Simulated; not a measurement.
# CsCd4Ge3, PBEsol: a self-consistent calculation at fixed positions

Program: an electronic-structure code (development build), plane waves with its own PAW datasets. The cell is a known structure type with other elements put in, at an estimated volume. It was generated, and needn't be a real material.

## Input

Lengths are in Å, energies in eV and positions fractional. Keys for the starting density, mixing and convergence are left out.

```yaml
crystal:
  lattice:
    - [4.481972, 0.0, 0.0]
    - [0.0, 4.481972, 0.0]
    - [0.0, 0.0, 10.746174]
  atoms:
    - { symbol: Cs, position: [0.0, 0.0, 0.5] }
    - { symbol: Cd, position: [0.0, 0.5, 0.16323] }
    - { symbol: Cd, position: [0.5, 0.0, 0.16323] }
    - { symbol: Cd, position: [0.0, 0.5, 0.83677] }
    - { symbol: Cd, position: [0.5, 0.0, 0.83677] }
    - { symbol: Ge, position: [0.5, 0.5, 0.3015] }
    - { symbol: Ge, position: [0.5, 0.5, 0.6985] }
    - { symbol: Ge, position: [0.0, 0.0, 0.0] }
kpoints:
  mp_grid: { grid: [4, 4, 2], shift: [0.0, 0.0, 0.5] }
magnetization:
  spin_polarized: false
scf:
  occupations: { method: fermi_dirac, width: 0.0507 }
  lower_state_search: "off"
hamiltonian:
  pseudopotentials: { kind: paw }
  xc: pbesol
basis:
  ecutwfc: 420
```

## Result

- Free energy: -51081.9912 eV per cell, -6385.2489 eV per atom (its zero depends on the PAW datasets)
- Energy extrapolated to zero smearing: -51081.9689 eV per cell
- Valence electrons: 131
- k-points at the start of the run: 6
- Spin: not polarised

Electrons near each atom are the smooth valence density's integral over a sphere (radii in Å: Cs 1.40, Cd 1.40, Ge 1.40). The spheres may overlap, only waves up to 11 Å⁻¹ are summed, and the values aren't ionic charges.

| Atom | Electrons |
|---|---|
| Cs 1 | 6.68 |
| Cd 2 | 18.79 |
| Cd 3 | 18.79 |
| Cd 4 | 18.79 |
| Cd 5 | 18.79 |
| Ge 6 | 12.83 |
| Ge 7 | 12.83 |
| Ge 8 | 12.84 |

Long-wave Fourier components of the smooth valence density, as its integral over the cell times exp(-iG·r), in electrons:

| h k l | d, Å | Re | Im |
|---|---|---|---|
| 0 0 1 | 10.746 | 36.8 | 0.00 |
| 0 0 2 | 5.373 | -33.4 | 0.00 |
| 0 1 0 | 4.482 | -6.45 | 0.00 |
| 1 0 0 | 4.482 | -6.45 | 0.00 |
| 0 1 1 | 4.137 | 13.6 | 0.00 |
| 0 1 -1 | 4.137 | 13.6 | 0.00 |
| 1 0 1 | 4.137 | 13.6 | 0.00 |
| 1 0 -1 | 4.137 | 13.6 | 0.00 |
| 0 0 3 | 3.582 | -35.4 | 0.00 |
| 0 1 2 | 3.442 | 30.7 | 0.00 |
| 0 1 -2 | 3.442 | 30.7 | 0.00 |
| 1 0 2 | 3.442 | 30.7 | 0.00 |
| 1 0 -2 | 3.442 | 30.7 | 0.00 |
| 1 1 0 | 3.169 | -22.5 | 0.00 |

This state isn't known to be the ground state.
